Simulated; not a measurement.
# Cr8Ta4, r2SCAN: a self-consistent calculation at fixed positions

Program: an electronic-structure code (development build), plane waves with its own PAW datasets. The cell matches entry 1527318 of the Crystallography Open Database, at 1.023 times its volume per atom.

## Input

Lengths are in Å, energies in eV and positions fractional. Keys for the starting density, mixing and convergence are left out.

```yaml
crystal:
  lattice:
    - [4.961961, 0.0, 0.0]
    - [-2.480981, 4.29719, 0.0]
    - [0.0, 0.0, 8.122504]
  atoms:
    - { symbol: Cr, position: [0.833, 0.666, 0.25] }
    - { symbol: Cr, position: [0.167, 0.833, 0.75] }
    - { symbol: Cr, position: [0.334, 0.167, 0.25] }
    - { symbol: Cr, position: [0.167, 0.334, 0.75] }
    - { symbol: Cr, position: [0.833, 0.167, 0.25] }
    - { symbol: Cr, position: [0.666, 0.833, 0.75] }
    - { symbol: Ta, position: [0.3333, 0.6667, 0.063] }
    - { symbol: Ta, position: [0.6666, 0.3333, 0.563] }
    - { symbol: Ta, position: [0.3333, 0.6667, 0.437] }
    - { symbol: Ta, position: [0.6667, 0.3334, 0.937] }
    - { symbol: Cr, position: [0.0, 0.0, 0.0] }
    - { symbol: Cr, position: [0.0, 0.0, 0.5] }
kpoints:
  mp_grid: { grid: [4, 4, 3], shift: [0.0, 0.0, 0.5] }
magnetization:
  spin_polarized: false
scf:
  occupations: { method: fermi_dirac }
  lower_state_search: "off"
hamiltonian:
  pseudopotentials: { kind: paw }
  xc: r2scan
basis:
  ecutwfc: 500
```

## Result

- Free energy: -66837.9003 eV per cell, -5569.8250 eV per atom (its zero depends on the PAW datasets)
- Energy extrapolated to zero smearing: -66837.7221 eV per cell
- Valence electrons: 164
- k-points at the start of the run: 17
- Spin: not polarised

Electrons near each atom are the smooth valence density's integral over a sphere (radii in Å: Cr 1.40, Ta 1.40). The spheres may overlap, only waves up to 11 Å⁻¹ are summed, and the values aren't ionic charges.

| Atom | Electrons |
|---|---|
| Cr 1 | 13.85 |
| Cr 2 | 13.85 |
| Cr 3 | 13.85 |
| Cr 4 | 13.85 |
| Cr 5 | 13.85 |
| Cr 6 | 13.85 |
| Ta 7 | 11.11 |
| Ta 8 | 11.11 |
| Ta 9 | 11.11 |
| Ta 10 | 11.11 |
| Cr 11 | 13.85 |
| Cr 12 | 13.85 |

Long-wave Fourier components of the smooth valence density, as its integral over the cell times exp(-iG·r), in electrons:

| h k l | d, Å | Re | Im |
|---|---|---|---|
| 0 1 0 | 4.297 | 15.7 | 0.00 |
| 1 0 0 | 4.297 | 15.7 | 0.00 |
| 1 -1 0 | 4.297 | 15.7 | -0.01 |
| 0 0 2 | 4.061 | -19.8 | 0.00 |
| 0 1 1 | 3.798 | -7.67 | 0.00 |
| 0 1 -1 | 3.798 | 7.67 | 0.00 |
| 1 0 1 | 3.798 | 7.67 | 0.00 |
| 1 0 -1 | 3.798 | -7.67 | 0.00 |
| 1 -1 1 | 3.798 | -7.67 | 0.00 |
| 1 -1 -1 | 3.798 | 7.67 | 0.00 |
| 0 1 2 | 2.952 | 0.43 | 0.00 |
| 0 1 -2 | 2.952 | 0.44 | 0.00 |
| 1 0 2 | 2.952 | 0.43 | 0.00 |
| 1 0 -2 | 2.952 | 0.44 | 0.00 |

This state isn't known to be the ground state.
